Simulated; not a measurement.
# Bi4Cr2Au2, r2SCAN with spin-orbit coupling: a self-consistent calculation at fixed positions

Program: an electronic-structure code (development build), plane waves with its own PAW datasets. The cell is a known structure type with other elements put in, then strained and with its atoms displaced. It was generated, and needn't be a real material.

## Input

Lengths are in Å, energies in eV and positions fractional. Keys for the starting density, mixing and convergence are left out.

```yaml
crystal:
  lattice:
    - [4.349652, -0.01753, 0.012714]
    - [-0.01753, 4.307935, 0.007204]
    - [0.026945, 0.015267, 9.112678]
  atoms:
    - { symbol: Bi, position: [0.245251, 0.295692, 0.786168] }
    - { symbol: Bi, position: [0.710381, 0.753687, 0.192058] }
    - { symbol: Cr, position: [0.727615, 0.736754, 0.76496] }
    - { symbol: Cr, position: [0.24105, 0.179394, 0.234577] }
    - { symbol: Bi, position: [0.741259, 0.263346, 0.502924] }
    - { symbol: Bi, position: [0.206982, 0.765521, 0.483819] }
    - { symbol: Au, position: [0.741211, 0.245156, 0.983317] }
    - { symbol: Au, position: [0.281377, 0.755449, 0.010443] }
kpoints:
  mp_grid: { grid: [4, 4, 2], shift: [0.0, 0.5, 0.5] }
magnetization:
  noncollinear: true
  spin_orbit: true
scf:
  occupations: { method: cold, width: 0.0178 }
hamiltonian:
  pseudopotentials: { kind: paw_fr }
  xc: r2scan
basis:
  ecutwfc: 500
```

## Result

- Free energy: -82541.6200 eV per cell, -10317.7025 eV per atom (its zero depends on the PAW datasets)
- Energy extrapolated to zero smearing: -82541.6203 eV per cell
- Valence electrons: 126
- k-points at the start of the run: 16
- Spin: spinor wavefunctions, with every site's spin moment under 0.01 μB

Electrons near each atom are the smooth valence density's integral over a sphere (radii in Å: Bi 1.40, Cr 1.40, Au 1.40). The spheres may overlap, only waves up to 11 Å⁻¹ are summed, and the values aren't ionic charges.

| Atom | Electrons |
|---|---|
| Bi 1 | 12.99 |
| Bi 2 | 13.09 |
| Cr 3 | 12.96 |
| Cr 4 | 13.01 |
| Bi 5 | 12.99 |
| Bi 6 | 13.00 |
| Au 7 | 17.96 |
| Au 8 | 18.05 |

Long-wave Fourier components of the smooth valence density, as its integral over the cell times exp(-iG·r), in electrons:

| h k l | d, Å | Re | Im |
|---|---|---|---|
| 0 0 1 | 9.113 | 18.8 | 0.11 |
| 0 0 2 | 4.556 | 11.0 | 0.45 |
| 1 0 0 | 4.349 | -4.78 | 0.21 |
| 0 1 0 | 4.308 | 2.27 | 1.49 |
| 1 0 1 | 3.934 | -12.8 | 1.28 |
| 1 0 -1 | 3.916 | -0.34 | 0.69 |
| 0 1 1 | 3.900 | 2.42 | -7.14 |
| 0 1 -1 | 3.889 | -1.21 | 10.3 |
| 1 0 2 | 3.155 | 3.98 | 3.78 |
| 1 0 -2 | 3.137 | -2.33 | 0.30 |
| 0 1 2 | 3.135 | 7.26 | -1.86 |
| 0 1 -2 | 3.125 | -8.16 | 1.89 |
| 1 -1 0 | 3.073 | -5.72 | -0.85 |
| 1 1 0 | 3.048 | 6.41 | -7.08 |

A later search on this cell and these settings reached a lower state, so the state above isn't the ground state.
